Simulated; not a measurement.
# Eu2Lu2Cu2Te6, a composed functional: a self-consistent calculation at fixed positions

Program: an electronic-structure code (development build), plane waves with its own PAW datasets. The cell is strained, with displaced atoms. It was generated, and needn't be a real material.

## Input

Lengths are in Å, energies in eV and positions fractional. Keys for the starting density, mixing and convergence are left out.

```yaml
crystal:
  lattice:
    - [4.367615, -0.031833, 0.035596]
    - [2.236772, -7.494305, -0.166766]
    - [-0.092167, -0.287225, -11.13505]
  atoms:
    - { symbol: Eu, position: [0.742438, 0.515287, 0.74639] }
    - { symbol: Eu, position: [0.24272, 0.535726, 0.244391] }
    - { symbol: Lu, position: [0.00567, 0.00688, 0.009105] }
    - { symbol: Lu, position: [0.028018, 0.00259, 0.482291] }
    - { symbol: Cu, position: [0.456148, 0.065728, 0.744361] }
    - { symbol: Cu, position: [0.540646, 0.919156, 0.254503] }
    - { symbol: Te, position: [0.052783, 0.841971, 0.764771] }
    - { symbol: Te, position: [0.916696, 0.140591, 0.239481] }
    - { symbol: Te, position: [0.389139, 0.273918, 0.943648] }
    - { symbol: Te, position: [0.692792, 0.688313, 0.451911] }
    - { symbol: Te, position: [0.613858, 0.713677, 0.059576] }
    - { symbol: Te, position: [0.367749, 0.310187, 0.560029] }
kpoints:
  mp_grid: { grid: [4, 3, 2], shift: [0.0, 0.5, 0.5] }
magnetization:
  spin_polarized: false
scf:
  occupations: { method: fermi_dirac }
  lower_state_search: "off"
hamiltonian:
  pseudopotentials: { kind: paw }
  xc: { exchange: { rpbe: 0.32, slater: 0.68 }, correlation: pbe }
basis:
  ecutwfc: 420
```

## Result

- Free energy: -100347.3344 eV per cell, -8362.2779 eV per atom (its zero depends on the PAW datasets)
- Energy extrapolated to zero smearing: -100346.3707 eV per cell
- Valence electrons: 218
- k-points at the start of the run: 12
- Spin: not polarised

Electrons near each atom are the smooth valence density's integral over a sphere (radii in Å: Eu 1.40, Lu 1.40, Cu 1.40, Te 1.40). The spheres may overlap, only waves up to 11 Å⁻¹ are summed, and the values aren't ionic charges.

| Atom | Electrons |
|---|---|
| Eu 1 | 14.65 |
| Eu 2 | 14.67 |
| Lu 3 | 22.85 |
| Lu 4 | 22.68 |
| Cu 5 | 18.31 |
| Cu 6 | 18.37 |
| Te 7 | 14.15 |
| Te 8 | 14.22 |
| Te 9 | 14.13 |
| Te 10 | 14.09 |
| Te 11 | 14.15 |
| Te 12 | 14.09 |

Long-wave Fourier components of the smooth valence density, as its integral over the cell times exp(-iG·r), in electrons:

| h k l | d, Å | Re | Im |
|---|---|---|---|
| 0 0 1 | 11.123 | 1.33 | -3.26 |
| 0 1 0 | 7.471 | 49.6 | 5.66 |
| 0 1 1 | 6.352 | 18.7 | -5.17 |
| 0 1 -1 | 6.061 | -8.35 | 3.72 |
| 0 0 2 | 5.562 | -5.00 | -0.81 |
| 0 1 2 | 4.573 | 8.41 | -2.10 |
| 0 1 -2 | 4.357 | 12.2 | -11.5 |
| 1 1 0 | 4.208 | 3.93 | -2.01 |
| 1 0 0 | 4.175 | -0.74 | 0.04 |
| 1 0 -1 | 3.948 | -7.89 | 4.72 |
| 1 1 -1 | 3.939 | 13.1 | 8.30 |
| 1 1 1 | 3.933 | -2.66 | -6.55 |
| 1 0 1 | 3.870 | 3.56 | -5.08 |
| 0 2 0 | 3.735 | 35.2 | -10.2 |

This state isn't known to be the ground state.
